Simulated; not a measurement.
# Sb2Na6, a composed functional: a self-consistent calculation at fixed positions

Program: an electronic-structure code (development build), plane waves with its own PAW datasets. The cell is strained, with displaced atoms. It was generated, and needn't be a real material.

## Input

Lengths are in Å, energies in eV and positions fractional. Keys for the starting density, mixing and convergence are left out.

```yaml
crystal:
  lattice:
    - [5.243202, -0.079131, 0.025491]
    - [-2.69013, 4.68088, 0.024655]
    - [0.045203, 0.076583, 9.353871]
  atoms:
    - { symbol: Sb, position: [0.349247, 0.703856, 0.24292] }
    - { symbol: Sb, position: [0.665962, 0.324125, 0.758293] }
    - { symbol: Na, position: [0.996205, 0.007865, 0.238689] }
    - { symbol: Na, position: [0.963837, 0.986418, 0.755244] }
    - { symbol: Na, position: [0.329806, 0.665511, 0.578471] }
    - { symbol: Na, position: [0.679111, 0.406886, 0.063789] }
    - { symbol: Na, position: [0.330036, 0.649591, 0.882383] }
    - { symbol: Na, position: [0.676187, 0.33773, 0.414584] }
kpoints:
  mp_grid: { grid: [4, 4, 2], shift: [0.5, 0.5, 0.5] }
magnetization:
  spin_polarized: false
scf:
  occupations: { method: fermi_dirac }
  lower_state_search: "off"
hamiltonian:
  pseudopotentials: { kind: paw }
  xc:
    exchange: { pbe: { weight: 1.0, kappa: 1.034, mu: 0.121 } }
    correlation: pbe
basis:
  ecutwfc: 420
```

## Result

- Free energy: -21642.5250 eV per cell, -2705.3156 eV per atom (its zero depends on the PAW datasets)
- Energy extrapolated to zero smearing: -21642.5245 eV per cell
- Valence electrons: 84
- k-points at the start of the run: 16
- Spin: not polarised

Electrons near each atom are the smooth valence density's integral over a sphere (radii in Å: Sb 1.40, Na 1.40). The spheres may overlap, only waves up to 11 Å⁻¹ are summed, and the values aren't ionic charges.

| Atom | Electrons |
|---|---|
| Sb 1 | 13.12 |
| Sb 2 | 13.17 |
| Na 3 | 8.32 |
| Na 4 | 8.32 |
| Na 5 | 8.25 |
| Na 6 | 8.28 |
| Na 7 | 8.28 |
| Na 8 | 8.24 |

Long-wave Fourier components of the smooth valence density, as its integral over the cell times exp(-iG·r), in electrons:

| h k l | d, Å | Re | Im |
|---|---|---|---|
| 0 0 1 | 9.353 | 1.58 | 2.07 |
| 0 0 2 | 4.676 | -25.2 | 2.08 |
| 0 1 0 | 4.639 | -12.3 | 3.05 |
| 1 -1 0 | 4.623 | -10.9 | 0.49 |
| 1 0 0 | 4.506 | -11.8 | 2.85 |
| 0 1 1 | 4.184 | 6.05 | -1.79 |
| 1 -1 1 | 4.146 | 7.72 | -2.84 |
| 1 -1 -1 | 4.143 | -0.58 | -1.17 |
| 0 1 -1 | 4.129 | -9.75 | 2.56 |
| 1 0 1 | 4.086 | -6.12 | 1.12 |
| 1 0 -1 | 4.033 | 7.17 | 1.97 |
| 0 1 2 | 3.321 | -11.2 | -3.44 |
| 1 -1 2 | 3.289 | -6.80 | -7.74 |
| 1 -1 -2 | 3.287 | -7.74 | -1.70 |

This state isn't known to be the ground state.
